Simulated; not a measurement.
# NaBr, r2SCAN: a self-consistent calculation at fixed positions

Program: an electronic-structure code (development build), plane waves with its own PAW datasets. The cell matches entry 9007464 of the Crystallography Open Database, at 0.996 times its volume per atom.

## Input

Lengths are in Å, energies in eV and positions fractional. Keys for the starting density, mixing and convergence are left out.

```yaml
crystal:
  lattice:
    - [0.0, 2.98306076, 2.98306076]
    - [2.98306076, 0.0, 2.98306076]
    - [2.98306076, 2.98306076, 0.0]
  atoms:
    - { symbol: Na, position: [0.0, 0.0, 0.0] }
    - { symbol: Br, position: [0.5, 0.5, 0.5] }
kpoints:
  mp_grid: { grid: [5, 5, 5], shift: [0.0, 0.0, 0.0] }
magnetization:
  spin_polarized: false
scf:
  occupations: { method: fermi_dirac }
  lower_state_search: "off"
hamiltonian:
  pseudopotentials: { kind: paw }
  xc: r2scan
basis:
  ecutwfc: 500
```

## Result

- Free energy: -4285.0863 eV per cell, -2142.5431 eV per atom (its zero depends on the PAW datasets)
- Energy extrapolated to zero smearing: -4285.0863 eV per cell
- Valence electrons: 16
- k-points at the start of the run: 10
- Spin: not polarised

Electrons near each atom are the smooth valence density's integral over a sphere (radii in Å: Na 1.40, Br 1.40). The spheres may overlap, only waves up to 11 Å⁻¹ are summed, and the values aren't ionic charges.

| Atom | Electrons |
|---|---|
| Na 1 | 8.21 |
| Br 2 | 6.14 |

Long-wave Fourier components of the smooth valence density, as its integral over the cell times exp(-iG·r), in electrons:

| h k l | d, Å | Re | Im |
|---|---|---|---|
| 0 0 1 | 3.445 | 3.34 | 0.00 |
| 0 1 0 | 3.445 | 3.34 | 0.00 |
| 1 0 0 | 3.445 | 3.34 | 0.00 |
| 1 1 1 | 3.445 | 3.34 | 0.00 |
| 0 1 1 | 2.983 | 9.50 | 0.00 |
| 1 0 1 | 2.983 | 9.50 | 0.00 |
| 1 1 0 | 2.983 | 9.50 | 0.00 |
| 0 1 -1 | 2.109 | 6.53 | 0.00 |
| 1 0 -1 | 2.109 | 6.53 | 0.00 |
| 1 1 2 | 2.109 | 6.53 | 0.00 |
| 1 2 1 | 2.109 | 6.53 | 0.00 |
| 1 -1 0 | 2.109 | 6.53 | 0.00 |
| 2 1 1 | 2.109 | 6.53 | 0.00 |
| 0 1 2 | 1.799 | 4.59 | 0.00 |

This state isn't known to be the ground state.
